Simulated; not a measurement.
# CsEuI3, a composed functional: a self-consistent calculation at fixed positions

Program: an electronic-structure code (development build), plane waves with its own PAW datasets. The cell is a known structure type with other elements put in, at an estimated volume. It was generated, and needn't be a real material.

## Input

Lengths are in Å, energies in eV and positions fractional. Keys for the starting density, mixing and convergence are left out.

```yaml
crystal:
  lattice:
    - [6.23596, 0.0, 0.0]
    - [0.0, 6.23596, 0.0]
    - [0.0, 0.0, 6.270554]
  atoms:
    - { symbol: Cs, position: [0.0, 0.0, 0.0] }
    - { symbol: Eu, position: [0.5, 0.5, 0.512] }
    - { symbol: I, position: [0.5, 0.5, 0.974] }
    - { symbol: I, position: [0.0, 0.5, 0.5] }
    - { symbol: I, position: [0.5, 0.0, 0.5] }
kpoints:
  mp_grid: { grid: [3, 3, 3], shift: [0.5, 0.5, 0.5] }
magnetization:
  spin_polarized: false
scf:
  occupations: { method: fermi_dirac, width: 0.0154 }
  lower_state_search: "off"
hamiltonian:
  pseudopotentials: { kind: paw }
  xc: { exchange: { rpw86: 0.49, pbe: 0.51 }, correlation: vwn5 }
basis:
  ecutwfc: 420
```

## Result

- Free energy: -37434.0808 eV per cell, -7486.8162 eV per atom (its zero depends on the PAW datasets)
- Energy extrapolated to zero smearing: -37434.0676 eV per cell
- Valence electrons: 77
- k-points at the start of the run: 6
- Spin: not polarised

Electrons near each atom are the smooth valence density's integral over a sphere (radii in Å: Cs 1.40, Eu 1.40, I 1.40). The spheres may overlap, only waves up to 11 Å⁻¹ are summed, and the values aren't ionic charges.

| Atom | Electrons |
|---|---|
| Cs 1 | 6.66 |
| Eu 2 | 14.86 |
| I 3 | 15.20 |
| I 4 | 15.19 |
| I 5 | 15.19 |

Long-wave Fourier components of the smooth valence density, as the integral over the cell of the density times exp(-iG·r), in electrons:

| h k l | d, Å | Re | Im |
|---|---|---|---|
| 0 0 1 | 6.271 | -22.9 | 3.53 |
| 0 1 0 | 6.236 | -22.7 | 0.00 |
| 1 0 0 | 6.236 | -22.7 | 0.00 |
| 0 1 1 | 4.422 | 4.66 | -3.12 |
| 0 1 -1 | 4.422 | 4.66 | 3.12 |
| 1 0 1 | 4.422 | 4.66 | -3.12 |
| 1 0 -1 | 4.422 | 4.66 | 3.12 |
| 1 1 0 | 4.410 | 4.51 | 0.00 |
| 1 -1 0 | 4.410 | 4.51 | 0.00 |
| 1 1 1 | 3.607 | 27.9 | 2.78 |
| 1 1 -1 | 3.607 | 27.9 | -2.78 |
| 1 -1 1 | 3.607 | 27.9 | 2.78 |
| 1 -1 -1 | 3.607 | 27.9 | -2.78 |
| 0 0 2 | 3.135 | 44.3 | 1.87 |

A later search on this cell and these settings reached a state 31 meV per atom lower, so the state above isn't the ground state. Spin polarisation was switched off, and a magnetic state may lie much lower.
